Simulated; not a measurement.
# PtIr2Cl6, r2SCAN: a self-consistent calculation at fixed positions

Program: an electronic-structure code (development build), plane waves with its own PAW datasets. The cell is a known structure type with other elements put in, at an estimated volume. It was generated, and needn't be a real material.

## Input

Lengths are in Å, energies in eV and positions fractional. Keys for the starting density, mixing and convergence are left out.

```yaml
crystal:
  lattice:
    - [0.0, 4.46896392, 4.46896392]
    - [4.46896392, 0.0, 4.46896392]
    - [4.46896392, 4.46896392, 0.0]
  atoms:
    - { symbol: Pt, position: [0.0, 0.0, 0.0] }
    - { symbol: Ir, position: [0.25, 0.25, 0.25] }
    - { symbol: Ir, position: [0.75, 0.75, 0.75] }
    - { symbol: Cl, position: [0.7437, 0.2563, 0.2563] }
    - { symbol: Cl, position: [0.2563, 0.7437, 0.2563] }
    - { symbol: Cl, position: [0.2563, 0.7437, 0.7437] }
    - { symbol: Cl, position: [0.7437, 0.2563, 0.7437] }
    - { symbol: Cl, position: [0.2563, 0.2563, 0.7437] }
    - { symbol: Cl, position: [0.7437, 0.7437, 0.2563] }
kpoints:
  mp_grid: { grid: [4, 4, 4], shift: [0.0, 0.0, 0.0] }
magnetization:
  spin_polarized: false
scf:
  occupations: { method: fermi_dirac }
  lower_state_search: "off"
hamiltonian:
  pseudopotentials: { kind: paw }
  xc: r2scan
basis:
  ecutwfc: 500
```

## Result

- Free energy: -42927.5009 eV per cell, -4769.7223 eV per atom (its zero depends on the PAW datasets)
- Energy extrapolated to zero smearing: -42927.2220 eV per cell
- Valence electrons: 94
- k-points at the start of the run: 8
- Spin: not polarised

Electrons near each atom are the smooth valence density's integral over a sphere (radii in Å: Pt 1.40, Ir 1.40, Cl 1.28). The spheres may overlap, only waves up to 11 Å⁻¹ are summed, and the values aren't ionic charges.

| Atom | Electrons |
|---|---|
| Pt 1 | 17.36 |
| Ir 2 | 15.31 |
| Ir 3 | 15.31 |
| Cl 4 | 6.24 |
| Cl 5 | 6.24 |
| Cl 6 | 6.24 |
| Cl 7 | 6.24 |
| Cl 8 | 6.24 |
| Cl 9 | 6.24 |

Long-wave Fourier components of the smooth valence density, as its integral over the cell times exp(-iG·r), in electrons:

| h k l | d, Å | Re | Im |
|---|---|---|---|
| 0 0 1 | 5.160 | 13.5 | 0.00 |
| 0 1 0 | 5.160 | 13.5 | 0.00 |
| 1 0 0 | 5.160 | 13.5 | 0.00 |
| 1 1 1 | 5.160 | 13.5 | 0.00 |
| 0 1 1 | 4.469 | -2.20 | 0.00 |
| 1 0 1 | 4.469 | -2.20 | 0.00 |
| 1 1 0 | 4.469 | -2.20 | 0.00 |
| 1 2 1 | 3.160 | 24.6 | 0.00 |
| 2 1 1 | 3.160 | 24.6 | 0.00 |
| 0 1 -1 | 3.160 | 24.6 | 0.00 |
| 1 0 -1 | 3.160 | 24.6 | 0.00 |
| 1 1 2 | 3.160 | 24.6 | 0.00 |
| 1 -1 0 | 3.160 | 24.6 | 0.00 |
| 0 1 2 | 2.695 | 9.94 | 0.00 |

This state isn't known to be the ground state.
